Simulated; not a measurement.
# Ge2BLi3, PBE with spin-orbit coupling: a self-consistent calculation at fixed positions

Program: an electronic-structure code (development build), plane waves with its own PAW datasets. The cell is a crystal's, with a point defect. It was generated, and needn't be a real material.

## Input

Lengths are in Å, energies in eV and positions fractional. Keys for the starting density, mixing and convergence are left out.

```yaml
crystal:
  lattice:
    - [4.514385, 0.050749, -0.036636]
    - [-2.213243, 3.916657, 0.040247]
    - [-2.292701, 1.323304, 6.223974]
  atoms:
    - { symbol: Ge, position: [0.384198, 0.561721, 0.23261] }
    - { symbol: Ge, position: [0.310805, 0.728191, 0.79409] }
    - { symbol: B, position: [0.121911, 0.804403, 0.399148] }
    - { symbol: Li, position: [0.882491, 0.143876, 0.489327] }
    - { symbol: Li, position: [0.725325, 0.273951, 0.107693] }
    - { symbol: Li, position: [0.054159, 0.091518, 0.981294] }
kpoints:
  mp_grid: { grid: [5, 5, 3], shift: [0.5, 0.0, 0.0] }
magnetization:
  noncollinear: true
  spin_orbit: true
scf:
  occupations: { method: fermi_dirac }
hamiltonian:
  pseudopotentials: { kind: paw_fr }
  xc: pbe
basis:
  ecutwfc: 420
```

## Result

- Free energy: -9357.9955 eV per cell, -1559.6659 eV per atom (its zero depends on the PAW datasets)
- Energy extrapolated to zero smearing: -9357.9618 eV per cell
- Valence electrons: 40
- k-points at the start of the run: 38
- Spin: spinor wavefunctions, with every site's spin moment under 0.01 μB

Electrons near each atom are the smooth valence density's integral over a sphere (radii in Å: Ge 1.40, B 1.15, Li 1.40). The spheres may overlap, only waves up to 11 Å⁻¹ are summed, and the values aren't ionic charges.

| Atom | Electrons |
|---|---|
| Ge 1 | 12.69 |
| Ge 2 | 12.66 |
| B 3 | 2.20 |
| Li 4 | 2.55 |
| Li 5 | 2.69 |
| Li 6 | 2.74 |

Long-wave Fourier components of the smooth valence density, as its integral over the cell times exp(-iG·r), in electrons:

| h k l | d, Å | Re | Im |
|---|---|---|---|
| 0 0 1 | 6.197 | 4.80 | -3.27 |
| 1 0 0 | 3.862 | -7.71 | -15.9 |
| 0 1 0 | 3.846 | -8.29 | 11.8 |
| 1 -1 -1 | 3.812 | -4.11 | 13.8 |
| 1 0 -1 | 3.651 | -5.97 | -6.63 |
| 0 1 1 | 3.643 | -8.14 | 9.29 |
| 1 -1 0 | 3.555 | -5.26 | 15.0 |
| 0 0 2 | 3.099 | -13.5 | 3.22 |
| 1 -1 -2 | 3.007 | 4.45 | -7.03 |
| 1 0 1 | 2.999 | 0.56 | 0.46 |
| 0 1 -1 | 2.989 | 4.43 | -6.48 |
| 1 0 -2 | 2.721 | 7.09 | 12.5 |
| 0 1 2 | 2.720 | 5.58 | -11.0 |
| 1 -1 1 | 2.658 | 2.13 | -8.70 |

This state isn't known to be the ground state.
